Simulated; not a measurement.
# Cl3Pt, HSE06: a self-consistent calculation at fixed positions

Program: an electronic-structure code (development build), plane waves with its own PAW datasets. The cell is a known structure type with other elements put in, at an estimated volume. It was generated, and needn't be a real material.

## Input

Lengths are in Å, energies in eV and positions fractional. Keys for the starting density, mixing and convergence are left out.

```yaml
crystal:
  lattice:
    - [4.18383, 0.0, 0.0]
    - [0.0, 4.18383, 0.0]
    - [0.0, 0.0, 4.18383]
  atoms:
    - { symbol: Cl, position: [0.0, 0.5, 0.5] }
    - { symbol: Cl, position: [0.5, 0.0, 0.5] }
    - { symbol: Cl, position: [0.5, 0.5, 0.0] }
    - { symbol: Pt, position: [0.0, 0.0, 0.0] }
kpoints:
  mp_grid: { grid: [3, 3, 3], shift: [0, 0, 0] }
magnetization:
  spin_polarized: false
scf:
  occupations: { method: fermi_dirac }
hamiltonian:
  pseudopotentials: { kind: paw }
  xc: hse06
basis:
  ecutwfc: 420
```

## Result

The hybrid ran on the mesh above. Its free energy and density were then corrected to a 4×4×4 mesh, by adding the change that a PBE run showed between the two meshes.

- Free energy: -15760.2404 eV per cell, -3940.0601 eV per atom (its zero depends on the PAW datasets)
- Valence electrons: 39
- k-points at the start of the run: 4
- Spin: not polarised

Electrons near each atom are the smooth valence density's integral over a sphere (radii in Å: Cl 1.28, Pt 1.40). The spheres may overlap, only waves up to 11 Å⁻¹ are summed, and the values aren't ionic charges.

| Atom | Electrons |
|---|---|
| Cl 1 | 6.05 |
| Cl 2 | 6.05 |
| Cl 3 | 6.05 |
| Pt 4 | 16.40 |

Long-wave Fourier components of the smooth valence density, as the integral over the cell of the density times exp(-iG·r), in electrons:

| h k l | d, Å | Re | Im |
|---|---|---|---|
| 0 0 1 | 4.184 | 8.65 | 0.00 |
| 0 1 0 | 4.184 | 8.65 | 0.00 |
| 1 0 0 | 4.184 | 8.65 | 0.00 |
| 0 1 1 | 2.958 | 7.35 | 0.00 |
| 0 1 -1 | 2.958 | 7.35 | 0.00 |
| 1 0 1 | 2.958 | 7.35 | 0.00 |
| 1 0 -1 | 2.958 | 7.35 | 0.00 |
| 1 1 0 | 2.958 | 7.35 | 0.00 |
| 1 -1 0 | 2.958 | 7.35 | 0.00 |
| 1 1 1 | 2.416 | 15.6 | 0.00 |
| 1 1 -1 | 2.416 | 15.6 | 0.00 |
| 1 -1 1 | 2.416 | 15.6 | 0.00 |
| 1 -1 -1 | 2.416 | 15.6 | 0.00 |
| 0 0 2 | 2.092 | 11.8 | 0.00 |

This state isn't known to be the ground state.
